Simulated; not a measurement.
# Sr2Ni2H4, PBE: a self-consistent calculation at fixed positions

Program: an electronic-structure code (development build), plane waves with its own PAW datasets. The cell is a known structure type with other elements put in, at an estimated volume. It was generated, and needn't be a real material.

## Input

Lengths are in Å, energies in eV and positions fractional. Keys for the starting density, mixing and convergence are left out.

```yaml
crystal:
  lattice:
    - [3.526532, 0.0, 0.0]
    - [1.763266, -8.056564, 0.0]
    - [0.0, 0.0, -3.855452]
  atoms:
    - { symbol: Sr, position: [0.331, 0.338, 0.75] }
    - { symbol: Sr, position: [0.669, 0.662, 0.25] }
    - { symbol: Ni, position: [0.061, 0.878, 0.75] }
    - { symbol: Ni, position: [0.939, 0.122, 0.25] }
    - { symbol: H, position: [0.945, 0.11, 0.75] }
    - { symbol: H, position: [0.055, 0.89, 0.25] }
    - { symbol: H, position: [0.181, 0.638, 0.75] }
    - { symbol: H, position: [0.819, 0.362, 0.25] }
kpoints:
  mp_grid: { grid: [5, 3, 5], shift: [0.5, 0.5, 0.0] }
magnetization:
  spin_polarized: false
scf:
  occupations: { method: fermi_dirac }
  lower_state_search: "off"
hamiltonian:
  pseudopotentials: { kind: paw }
  xc: pbe
basis:
  ecutwfc: 420
```

## Result

- Free energy: -18831.7241 eV per cell, -2353.9655 eV per atom (its zero depends on the PAW datasets)
- Energy extrapolated to zero smearing: -18831.6595 eV per cell
- Valence electrons: 60
- k-points at the start of the run: 24
- Spin: not polarised

Electrons near each atom are the smooth valence density's integral over a sphere (radii in Å: Sr 1.40, Ni 1.38, H 0.66). The spheres may overlap, only waves up to 11 Å⁻¹ are summed, and the values aren't ionic charges.

| Atom | Electrons |
|---|---|
| Sr 1 | 8.16 |
| Sr 2 | 8.16 |
| Ni 3 | 17.39 |
| Ni 4 | 17.39 |
| H 5 | 0.64 |
| H 6 | 0.64 |
| H 7 | 0.64 |
| H 8 | 0.64 |

Long-wave Fourier components of the smooth valence density, as its integral over the cell times exp(-iG·r), in electrons:

| h k l | d, Å | Re | Im |
|---|---|---|---|
| 0 1 0 | 8.057 | 16.0 | 0.00 |
| 0 2 0 | 4.028 | -4.48 | 0.00 |
| 0 1 1 | 3.478 | -11.2 | 0.00 |
| 0 1 -1 | 3.478 | 11.2 | 0.00 |
| 1 0 0 | 3.445 | 23.6 | 0.00 |
| 1 1 0 | 3.445 | 23.6 | 0.00 |
| 1 2 0 | 2.948 | 19.3 | 0.00 |
| 1 -1 0 | 2.948 | 19.3 | 0.00 |
| 0 2 1 | 2.785 | -31.1 | 0.00 |
| 0 2 -1 | 2.785 | 31.1 | 0.00 |
| 0 3 0 | 2.686 | -8.67 | 0.00 |
| 1 0 1 | 2.569 | 16.7 | 0.00 |
| 1 0 -1 | 2.569 | -16.7 | 0.00 |
| 1 1 1 | 2.569 | -16.7 | 0.00 |

This state isn't known to be the ground state.
